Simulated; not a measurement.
# Zn3Y, PBE: a self-consistent calculation at fixed positions

Program: an electronic-structure code (development build), plane waves with its own PAW datasets. The cell is a known structure type with other elements put in, at an estimated volume. It was generated, and needn't be a real material.

## Input

Lengths are in Å, energies in eV and positions fractional. Keys for the starting density, mixing and convergence are left out.

```yaml
crystal:
  lattice:
    - [3.907111, 0.0, 0.0]
    - [0.0, 3.907111, 0.0]
    - [0.0, 0.0, 3.907111]
  atoms:
    - { symbol: Zn, position: [0.0, 0.5, 0.5] }
    - { symbol: Zn, position: [0.5, 0.0, 0.5] }
    - { symbol: Zn, position: [0.5, 0.5, 0.0] }
    - { symbol: "Y", position: [0.0, 0.0, 0.0] }
kpoints:
  mp_grid: { grid: [5, 5, 5], shift: [0.5, 0.5, 0.5] }
magnetization:
  spin_polarized: false
scf:
  occupations: { method: fermi_dirac }
  lower_state_search: "off"
hamiltonian:
  pseudopotentials: { kind: paw }
  xc: pbe
basis:
  ecutwfc: 420
```

## Result

- Free energy: -13805.3450 eV per cell, -3451.3362 eV per atom (its zero depends on the PAW datasets)
- Energy extrapolated to zero smearing: -13805.2946 eV per cell
- Valence electrons: 47
- k-points at the start of the run: 10
- Spin: not polarised

Electrons near each atom are the smooth valence density's integral over a sphere (radii in Å: Zn 1.40, Y 1.40). The spheres may overlap, only waves up to 11 Å⁻¹ are summed, and the values aren't ionic charges.

| Atom | Electrons |
|---|---|
| Zn 1 | 11.57 |
| Zn 2 | 11.57 |
| Zn 3 | 11.57 |
| Y 4 | 9.30 |

Long-wave Fourier components of the smooth valence density, as its integral over the cell times exp(-iG·r), in electrons:

| h k l | d, Å | Re | Im |
|---|---|---|---|
| 0 0 1 | 3.907 | -2.66 | 0.00 |
| 0 1 0 | 3.907 | -2.66 | 0.00 |
| 1 0 0 | 3.907 | -2.66 | 0.00 |
| 0 1 1 | 2.763 | -3.28 | 0.00 |
| 0 1 -1 | 2.763 | -3.28 | 0.00 |
| 1 0 1 | 2.763 | -3.28 | 0.00 |
| 1 0 -1 | 2.763 | -3.28 | 0.00 |
| 1 1 0 | 2.763 | -3.28 | 0.00 |
| 1 -1 0 | 2.763 | -3.28 | 0.00 |
| 1 1 1 | 2.256 | 24.4 | 0.00 |
| 1 1 -1 | 2.256 | 24.4 | 0.00 |
| 1 -1 1 | 2.256 | 24.4 | 0.00 |
| 1 -1 -1 | 2.256 | 24.4 | 0.00 |
| 0 0 2 | 1.954 | 21.3 | 0.00 |

This state isn't known to be the ground state.
